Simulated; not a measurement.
# Zn3F7Ag, r2SCAN: a self-consistent calculation at fixed positions

Program: an electronic-structure code (development build), plane waves with its own PAW datasets. The cell is a stack of two films. It was generated, and needn't be a real material.

## Input

Lengths are in Å, energies in eV and positions fractional. Keys for the starting density, mixing and convergence are left out.

```yaml
crystal:
  lattice:
    - [3.404493, -0.01839, -0.047364]
    - [-0.022503, 4.268791, 0.01042]
    - [-0.124022, 0.022297, 9.022392]
  atoms:
    - { symbol: Zn, position: [0.469534, 0.003922, 0.054961] }
    - { symbol: Zn, position: [0.940227, 0.471753, 0.290101] }
    - { symbol: F, position: [0.493377, 0.250756, 0.199012] }
    - { symbol: F, position: [0.010939, 0.210535, 0.436712] }
    - { symbol: F, position: [0.472796, 0.63546, 0.404744] }
    - { symbol: F, position: [0.916014, 0.765096, 0.111785] }
    - { symbol: Zn, position: [0.540328, 0.117013, 0.673694] }
    - { symbol: Ag, position: [0.084598, 0.543904, 0.853171] }
    - { symbol: F, position: [0.579372, 0.038574, 0.838532] }
    - { symbol: F, position: [0.069801, 0.06555, 0.650437] }
    - { symbol: F, position: [0.606276, 0.578384, 0.653904] }
kpoints:
  mp_grid: { grid: [5, 4, 2], shift: [0.0, 0.0, 0.0] }
magnetization:
  spin_polarized: false
scf:
  occupations: { method: fermi_dirac, width: 0.0266 }
  lower_state_search: "off"
hamiltonian:
  pseudopotentials: { kind: paw }
  xc: r2scan
basis:
  ecutwfc: 500
```

## Result

- Free energy: -23244.8668 eV per cell, -2113.1697 eV per atom (its zero depends on the PAW datasets)
- Energy extrapolated to zero smearing: -23244.8613 eV per cell
- Valence electrons: 104
- k-points at the start of the run: 22
- Spin: not polarised

Electrons near each atom are the smooth valence density's integral over a sphere (radii in Å: Zn 1.40, F 0.96, Ag 1.40). The spheres may overlap, only waves up to 11 Å⁻¹ are summed, and the values aren't ionic charges.

| Atom | Electrons |
|---|---|
| Zn 1 | 12.21 |
| Zn 2 | 11.98 |
| F 3 | 6.85 |
| F 4 | 6.76 |
| F 5 | 6.68 |
| F 6 | 6.76 |
| Zn 7 | 14.43 |
| Ag 8 | 17.81 |
| F 9 | 6.98 |
| F 10 | 6.94 |
| F 11 | 6.70 |

Long-wave Fourier components of the smooth valence density, as its integral over the cell times exp(-iG·r), in electrons:

| h k l | d, Å | Re | Im |
|---|---|---|---|
| 0 0 1 | 9.020 | 4.26 | 9.12 |
| 0 0 2 | 4.510 | -15.1 | -0.21 |
| 0 1 0 | 4.269 | -3.17 | -6.71 |
| 0 1 1 | 3.865 | 4.60 | 15.9 |
| 0 1 -1 | 3.851 | 4.68 | 1.78 |
| 1 0 0 | 3.403 | -2.38 | 2.00 |
| 1 0 -1 | 3.214 | -4.65 | 0.50 |
| 1 0 1 | 3.156 | 2.55 | -7.02 |
| 0 1 2 | 3.107 | 7.23 | -17.9 |
| 0 1 -2 | 3.093 | 14.9 | 31.8 |
| 0 0 3 | 3.007 | 3.66 | -6.25 |
| 1 0 -2 | 2.753 | -9.43 | -22.4 |
| 1 0 2 | 2.681 | 5.03 | 12.5 |
| 1 -1 0 | 2.675 | -20.9 | -3.72 |

This state isn't known to be the ground state.
